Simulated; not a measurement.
# I2H2Li2, LDA with spin-orbit coupling: a self-consistent calculation at fixed positions

Program: an electronic-structure code (development build), plane waves with its own PAW datasets. The cell is a known structure type with other elements put in, at an estimated volume. It was generated, and needn't be a real material.

## Input

Lengths are in Å, energies in eV and positions fractional. Keys for the starting density, mixing and convergence are left out.

```yaml
crystal:
  lattice:
    - [4.753111, 0.0, 0.0]
    - [0.0, 4.753111, 0.0]
    - [0.0, 0.0, 5.809358]
  atoms:
    - { symbol: I, position: [0.0, 0.5, 0.1941] }
    - { symbol: I, position: [0.5, 0.0, 0.8059] }
    - { symbol: H, position: [0.0, 0.5, 0.4072] }
    - { symbol: H, position: [0.5, 0.0, 0.5928] }
    - { symbol: Li, position: [0.0, 0.0, 0.0] }
    - { symbol: Li, position: [0.5, 0.5, 0.0] }
kpoints:
  mp_grid: { grid: [4, 4, 3], shift: [0.5, 0.5, 0.5] }
magnetization:
  noncollinear: true
  spin_orbit: true
scf:
  occupations: { method: fermi_dirac }
hamiltonian:
  pseudopotentials: { kind: paw_fr }
  xc: lda
basis:
  ecutwfc: 420
```

## Result

- Free energy: -15143.7139 eV per cell, -2523.9523 eV per atom (its zero depends on the PAW datasets)
- Energy extrapolated to zero smearing: -15143.6592 eV per cell
- Valence electrons: 42
- k-points at the start of the run: 6
- Spin: spinor wavefunctions, with every site's spin moment under 0.01 μB

Electrons near each atom are the smooth valence density's integral over a sphere (radii in Å: I 1.40, H 0.66, Li 1.40). The spheres may overlap, only waves up to 11 Å⁻¹ are summed, and the values aren't ionic charges.

| Atom | Electrons |
|---|---|
| I 1 | 15.61 |
| I 2 | 15.61 |
| H 3 | 1.08 |
| H 4 | 1.08 |
| Li 5 | 2.86 |
| Li 6 | 2.86 |

Long-wave Fourier components of the smooth valence density, as its integral over the cell times exp(-iG·r), in electrons:

| h k l | d, Å | Re | Im |
|---|---|---|---|
| 0 0 1 | 5.809 | 13.5 | 0.00 |
| 0 1 1 | 3.679 | 0.00 | 22.7 |
| 0 1 -1 | 3.679 | 0.00 | -22.7 |
| 1 0 1 | 3.679 | 0.00 | -22.7 |
| 1 0 -1 | 3.679 | 0.00 | 22.7 |
| 1 1 0 | 3.361 | -19.6 | 0.00 |
| 1 -1 0 | 3.361 | -19.6 | 0.00 |
| 1 1 1 | 2.909 | -2.15 | 0.00 |
| 1 1 -1 | 2.909 | -2.15 | 0.00 |
| 1 -1 1 | 2.909 | -2.15 | 0.00 |
| 1 -1 -1 | 2.909 | -2.15 | 0.00 |
| 0 0 2 | 2.905 | -11.2 | 0.00 |
| 0 1 2 | 2.478 | 0.00 | 10.0 |
| 0 1 -2 | 2.478 | 0.00 | -10.0 |

This state isn't known to be the ground state.
